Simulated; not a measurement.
# BrOs2, HSE06: a self-consistent calculation at fixed positions

Program: an electronic-structure code (development build), plane waves with its own PAW datasets. The cell is a known structure type with other elements put in, at an estimated volume. It was generated, and needn't be a real material.

## Input

Lengths are in Å, energies in eV and positions fractional. Keys for the starting density, mixing and convergence are left out.

```yaml
crystal:
  lattice:
    - [3.446575, 0.0, 0.0]
    - [-1.723288, 2.984826, 0.0]
    - [0.0, 0.0, 5.727642]
  atoms:
    - { symbol: Br, position: [0.0, 0.0, 0.0] }
    - { symbol: Os, position: [0.33333, 0.66667, 0.25] }
    - { symbol: Os, position: [0.66667, 0.33333, 0.75] }
kpoints:
  mp_grid: { grid: [4, 4, 2], shift: [0, 0, 0] }
magnetization:
  spin_polarized: false
scf:
  occupations: { method: fermi_dirac }
hamiltonian:
  pseudopotentials: { kind: paw }
  xc: hse06
basis:
  ecutwfc: 420
```

## Result

The hybrid ran on the mesh above. Its free energy and density were then corrected to a 6×6×3 mesh, by adding the change that a PBE run showed between the two meshes.

- Free energy: -25547.6126 eV per cell, -8515.8709 eV per atom (its zero depends on the PAW datasets)
- Valence electrons: 39
- k-points at the start of the run: 8
- Spin: not polarised

Electrons near each atom are the smooth valence density's integral over a sphere (radii in Å: Br 1.40, Os 1.40). The spheres may overlap, only waves up to 11 Å⁻¹ are summed, and the values aren't ionic charges.

| Atom | Electrons |
|---|---|
| Br 1 | 6.86 |
| Os 2 | 14.69 |
| Os 3 | 14.69 |

Long-wave Fourier components of the smooth valence density, as its integral over the cell times exp(-iG·r), in electrons:

| h k l | d, Å | Re | Im |
|---|---|---|---|
| 0 0 1 | 5.728 | 5.26 | 0.00 |
| 0 1 0 | 2.985 | -6.38 | 0.00 |
| 1 -1 0 | 2.985 | -6.38 | 0.00 |
| 1 0 0 | 2.985 | -6.38 | 0.00 |
| 0 0 2 | 2.864 | -14.8 | 0.00 |
| 0 1 1 | 2.647 | 15.6 | 0.00 |
| 0 1 -1 | 2.647 | -11.7 | 0.00 |
| 1 -1 1 | 2.647 | 15.6 | 0.00 |
| 1 -1 -1 | 2.647 | -11.7 | 0.00 |
| 1 0 1 | 2.647 | -11.7 | 0.00 |
| 1 0 -1 | 2.647 | 15.6 | 0.00 |
| 0 1 2 | 2.067 | 6.45 | 0.00 |
| 0 1 -2 | 2.067 | 6.23 | 0.00 |
| 1 -1 2 | 2.067 | 6.45 | 0.00 |

This state isn't known to be the ground state.
